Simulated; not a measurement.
# Ag2ErIn, PBE: a self-consistent calculation at fixed positions

Program: an electronic-structure code (development build), plane waves with its own PAW datasets. The cell matches entry 1509792 of the Crystallography Open Database, at 0.995 times its volume per atom.

## Input

Lengths are in Å, energies in eV and positions fractional. Keys for the starting density, mixing and convergence are left out.

```yaml
crystal:
  lattice:
    - [0.0, 3.435075, 3.435075]
    - [3.435075, 0.0, 3.435075]
    - [3.435075, 3.435075, 0.0]
  atoms:
    - { symbol: Ag, position: [0.25, 0.25, 0.25] }
    - { symbol: Ag, position: [0.75, 0.75, 0.75] }
    - { symbol: Er, position: [0.0, 0.0, 0.0] }
    - { symbol: In, position: [0.5, 0.5, 0.5] }
kpoints:
  mp_grid: { grid: [5, 5, 5], shift: [0.0, 0.0, 0.0] }
magnetization:
  spin_polarized: false
scf:
  occupations: { method: fermi_dirac }
  lower_state_search: "off"
hamiltonian:
  pseudopotentials: { kind: paw }
  xc: pbe
basis:
  ecutwfc: 420
```

## Result

- Free energy: -32866.2400 eV per cell, -8216.5600 eV per atom (its zero depends on the PAW datasets)
- Energy extrapolated to zero smearing: -32865.9316 eV per cell
- Valence electrons: 73
- k-points at the start of the run: 10
- Spin: not polarised

Electrons near each atom are the smooth valence density's integral over a sphere (radii in Å: Ag 1.40, Er 1.40, In 1.40). The spheres may overlap, only waves up to 11 Å⁻¹ are summed, and the values aren't ionic charges.

| Atom | Electrons |
|---|---|
| Ag 1 | 18.15 |
| Ag 2 | 18.15 |
| Er 3 | 20.08 |
| In 4 | 11.52 |

Long-wave Fourier components of the smooth valence density, as its integral over the cell times exp(-iG·r), in electrons:

| h k l | d, Å | Re | Im |
|---|---|---|---|
| 0 0 1 | 3.966 | 7.62 | 0.00 |
| 0 1 0 | 3.966 | 7.62 | 0.00 |
| 1 0 0 | 3.966 | 7.62 | 0.00 |
| 1 1 1 | 3.966 | 7.62 | 0.00 |
| 0 1 1 | 3.435 | -3.41 | 0.00 |
| 1 0 1 | 3.435 | -3.41 | 0.00 |
| 1 1 0 | 3.435 | -3.41 | 0.00 |
| 0 1 -1 | 2.429 | 39.5 | 0.00 |
| 1 0 -1 | 2.429 | 39.5 | 0.00 |
| 1 1 2 | 2.429 | 39.5 | 0.00 |
| 1 2 1 | 2.429 | 39.5 | 0.00 |
| 1 -1 0 | 2.429 | 39.5 | 0.00 |
| 2 1 1 | 2.429 | 39.5 | 0.00 |
| 0 1 2 | 2.071 | 5.74 | 0.00 |

This state isn't known to be the ground state.
